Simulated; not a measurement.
# ErGe, PBE: a self-consistent calculation at fixed positions

Program: an electronic-structure code (development build), plane waves with its own PAW datasets. The system is an isolated atom, molecule or cluster in a periodic box.

## Input

Lengths are in Å, energies in eV and positions fractional. Keys for the starting density, mixing and convergence are left out.

```yaml
crystal:
  lattice:
    - [12.830565, 0.0, 0.0]
    - [0.0, 9.102316, 0.0]
    - [0.0, 0.0, 12.380257]
  atoms:
    - { symbol: Er, position: [0.479956, 0.497462, 0.61072] }
    - { symbol: Ge, position: [0.719918, 0.496646, 0.702376] }
kpoints:
  mp_grid: { grid: [1, 1, 1], shift: [0.0, 0.0, 0.0] }
magnetization:
  spin_polarized: false
scf:
  occupations: { method: fermi_dirac }
  lower_state_search: "off"
hamiltonian:
  pseudopotentials: { kind: paw }
  xc: pbe
basis:
  ecutwfc: 420
```

## Result

- Free energy: -16376.4889 eV per cell, -8188.2444 eV per atom (its zero depends on the PAW datasets)
- Energy extrapolated to zero smearing: -16376.0676 eV per cell
- Valence electrons: 36
- k-points at the start of the run: 1
- Spin: not polarised

Electrons near each atom are the smooth valence density's integral over a sphere (radii in Å: Er 1.40, Ge 1.40). The spheres may overlap, only waves up to 11 Å⁻¹ are summed, and the values aren't ionic charges.

| Atom | Electrons |
|---|---|
| Er 1 | 19.91 |
| Ge 2 | 12.40 |

Long-wave Fourier components of the smooth valence density, as its integral over the cell times exp(-iG·r), in electrons:

| h k l | d, Å | Re | Im |
|---|---|---|---|
| 1 0 0 | 12.831 | -23.5 | 11.0 |
| 0 0 1 | 12.380 | -20.2 | 26.7 |
| 0 1 0 | 9.102 | -33.9 | -0.61 |
| 1 0 1 | 8.909 | 5.31 | -17.4 |
| 1 0 -1 | 8.909 | 27.3 | 13.5 |
| 1 1 0 | 7.424 | 22.5 | -10.0 |
| 1 -1 0 | 7.424 | 22.1 | -10.7 |
| 0 1 1 | 7.333 | 19.6 | -24.9 |
| 0 1 -1 | 7.333 | 18.7 | 25.6 |
| 2 0 0 | 6.415 | 6.99 | -0.07 |
| 1 1 1 | 6.367 | -5.40 | 16.5 |
| 1 1 -1 | 6.367 | -25.7 | -13.3 |
| 1 -1 1 | 6.367 | -4.82 | 16.5 |
| 1 -1 -1 | 6.367 | -26.1 | -12.4 |

This state isn't known to be the ground state.
